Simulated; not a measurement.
# FeAlF5, PBE: a self-consistent calculation at fixed positions

Program: an electronic-structure code (development build), plane waves with its own PAW datasets. The cell is strained, with displaced atoms. It was generated, and needn't be a real material.

## Input

Lengths are in Å, energies in eV and positions fractional. Keys for the starting density, mixing and convergence are left out.

```yaml
crystal:
  lattice:
    - [0.080506, 0.000177, 3.693695]
    - [3.79747, -3.051263, 1.930753]
    - [3.72522, 3.061151, -1.762633]
  atoms:
    - { symbol: Fe, position: [0.992608, 0.022934, 0.0035], spin: 4, spin_axis: [0.02179, 5.0e-05, 0.99976] }
    - { symbol: Al, position: [0.001947, 0.48106, 0.509001] }
    - { symbol: F, position: [0.992689, 0.719401, 0.721655] }
    - { symbol: F, position: [0.955932, 0.290207, 0.243522] }
    - { symbol: F, position: [0.512299, 0.519788, 0.500473] }
    - { symbol: F, position: [0.644415, 0.803592, 0.197386] }
    - { symbol: F, position: [0.301833, 0.155151, 0.787516] }
kpoints:
  mp_grid: { grid: [6, 4, 4], shift: [0.5, 0.5, 0.5] }
magnetization:
  noncollinear: true
  spin_orbit: false
scf:
  occupations: { method: fermi_dirac, width: 0.0274 }
hamiltonian:
  pseudopotentials: { kind: paw }
  xc: pbe
basis:
  ecutwfc: 420
```

## Result

The moments were held by a constraint that the input above leaves out: spin_locking {"lock_directions": true}.

- Free energy: -9064.7541 eV per cell, -1294.9649 eV per atom (its zero depends on the PAW datasets)
- Energy extrapolated to zero smearing: -9064.7541 eV per cell
- Valence electrons: 54
- k-points at the start of the run: 48
- Spin: spinor wavefunctions
- Total spin moment of the cell: about (0.1, 0.0, 4.0) μB

Electrons near each atom are the smooth valence density's integral over a sphere (radii in Å: Fe 1.40, Al 1.40, F 0.96). The spheres may overlap, only waves up to 11 Å⁻¹ are summed, and the values aren't ionic charges. The spin moments are the program's own, under a smooth weight round each atom that overlaps its neighbours', so an atom can show some of a neighbour's spin and they needn't add up to the total.

| Atom | Electrons | Spin moment (x, y, z), μB |
|---|---|---|
| Fe 1 | 15.18 | 0.08, 0.00, 3.50 |
| Al 2 | 4.78 | 0.00, 0.00, 0.02 |
| F 3 | 6.79 | 0.00, 0.00, 0.10 |
| F 4 | 6.81 | 0.01, 0.00, 0.28 |
| F 5 | 6.81 | 0.00, 0.00, 0.00 |
| F 6 | 6.74 | 0.00, 0.00, 0.18 |
| F 7 | 6.76 | 0.00, 0.00, 0.20 |

Long-wave Fourier components of the smooth valence density, as its integral over the cell times exp(-iG·r), in electrons:

| h k l | d, Å | Re | Im |
|---|---|---|---|
| 0 0 1 | 4.749 | 8.43 | -0.11 |
| 0 1 0 | 4.736 | 8.53 | -0.34 |
| 0 1 1 | 3.759 | 19.2 | -1.66 |
| 1 1 0 | 3.373 | 4.65 | -6.01 |
| 1 0 -1 | 3.257 | 3.70 | -1.19 |
| 1 0 0 | 3.160 | 12.1 | 1.93 |
| 1 1 -1 | 3.160 | 15.0 | -0.13 |
| 0 1 -1 | 3.056 | 19.9 | -4.13 |
| 1 1 1 | 2.467 | -6.75 | -3.47 |
| 1 2 0 | 2.463 | -7.60 | -3.48 |
| 1 0 -2 | 2.376 | -4.64 | 1.77 |
| 0 0 2 | 2.374 | -2.53 | -3.27 |
| 1 -1 -1 | 2.373 | -9.54 | 1.26 |
| 0 2 0 | 2.368 | 0.06 | -4.86 |
